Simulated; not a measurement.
# Nd4Cu4, LDA: a self-consistent calculation at fixed positions

Program: an electronic-structure code (development build), plane waves with its own PAW datasets. The cell is a known structure type with other elements put in, at an estimated volume. It was generated, and needn't be a real material.

## Input

Lengths are in Å, energies in eV and positions fractional. Keys for the starting density, mixing and convergence are left out.

```yaml
crystal:
  lattice:
    - [4.29301409, 0.0, -4.04179999]
    - [2.14650755, -5.44555877, 0.0]
    - [4.29301409, 0.0, 4.04179999]
  atoms:
    - { symbol: Nd, position: [0.05403, 0.28388, 0.30403] }
    - { symbol: Nd, position: [0.55403, 0.28388, 0.80403] }
    - { symbol: Nd, position: [0.44597, 0.71612, 0.19597] }
    - { symbol: Nd, position: [0.94597, 0.71612, 0.69597] }
    - { symbol: Cu, position: [0.410045, 0.85982, 0.660045] }
    - { symbol: Cu, position: [0.910045, 0.85982, 0.160045] }
    - { symbol: Cu, position: [0.089955, 0.14018, 0.839955] }
    - { symbol: Cu, position: [0.589955, 0.14018, 0.339955] }
kpoints:
  mp_grid: { grid: [3, 4, 3], shift: [0.0, 0.5, 0.0] }
magnetization:
  spin_polarized: false
scf:
  occupations: { method: fermi_dirac }
hamiltonian:
  pseudopotentials: { kind: paw }
  xc: lda
basis:
  ecutwfc: 420
```

## Result

- Free energy: -54793.2027 eV per cell, -6849.1503 eV per atom (its zero depends on the PAW datasets)
- Energy extrapolated to zero smearing: -54791.9498 eV per cell
- Valence electrons: 132
- k-points at the start of the run: 12
- Spin: not polarised

Electrons near each atom are the smooth valence density's integral over a sphere (radii in Å: Nd 1.40, Cu 1.40). The spheres may overlap, only waves up to 11 Å⁻¹ are summed, and the values aren't ionic charges.

| Atom | Electrons |
|---|---|
| Nd 1 | 11.54 |
| Nd 2 | 11.54 |
| Nd 3 | 11.54 |
| Nd 4 | 11.54 |
| Cu 5 | 18.58 |
| Cu 6 | 18.58 |
| Cu 7 | 18.58 |
| Cu 8 | 18.58 |

Long-wave Fourier components of the smooth valence density, as the integral over the cell of the density times exp(-iG·r), in electrons:

| h k l | d, Å | Re | Im |
|---|---|---|---|
| 0 1 0 | 5.446 | 35.3 | 0.00 |
| 1 1 1 | 3.994 | 36.6 | 0.00 |
| 1 0 1 | 3.994 | 36.6 | 0.00 |
| 1 1 -1 | 3.245 | -18.5 | 0.00 |
| 1 -1 -1 | 3.245 | 18.5 | 0.00 |
| 0 1 2 | 2.841 | 43.1 | 0.00 |
| 2 1 0 | 2.841 | -43.1 | 0.00 |
| 0 0 2 | 2.841 | -43.1 | 0.00 |
| 2 0 0 | 2.841 | 43.1 | 0.00 |
| 1 2 1 | 2.772 | 34.8 | 0.00 |
| 1 -1 1 | 2.772 | 34.8 | 0.00 |
| 0 2 0 | 2.723 | -31.7 | 0.00 |
| 0 2 2 | 2.286 | 56.0 | 0.00 |
| 2 2 0 | 2.286 | -56.0 | 0.00 |

This state isn't known to be the ground state. Spin polarisation was switched off, and a magnetic state may lie much lower.
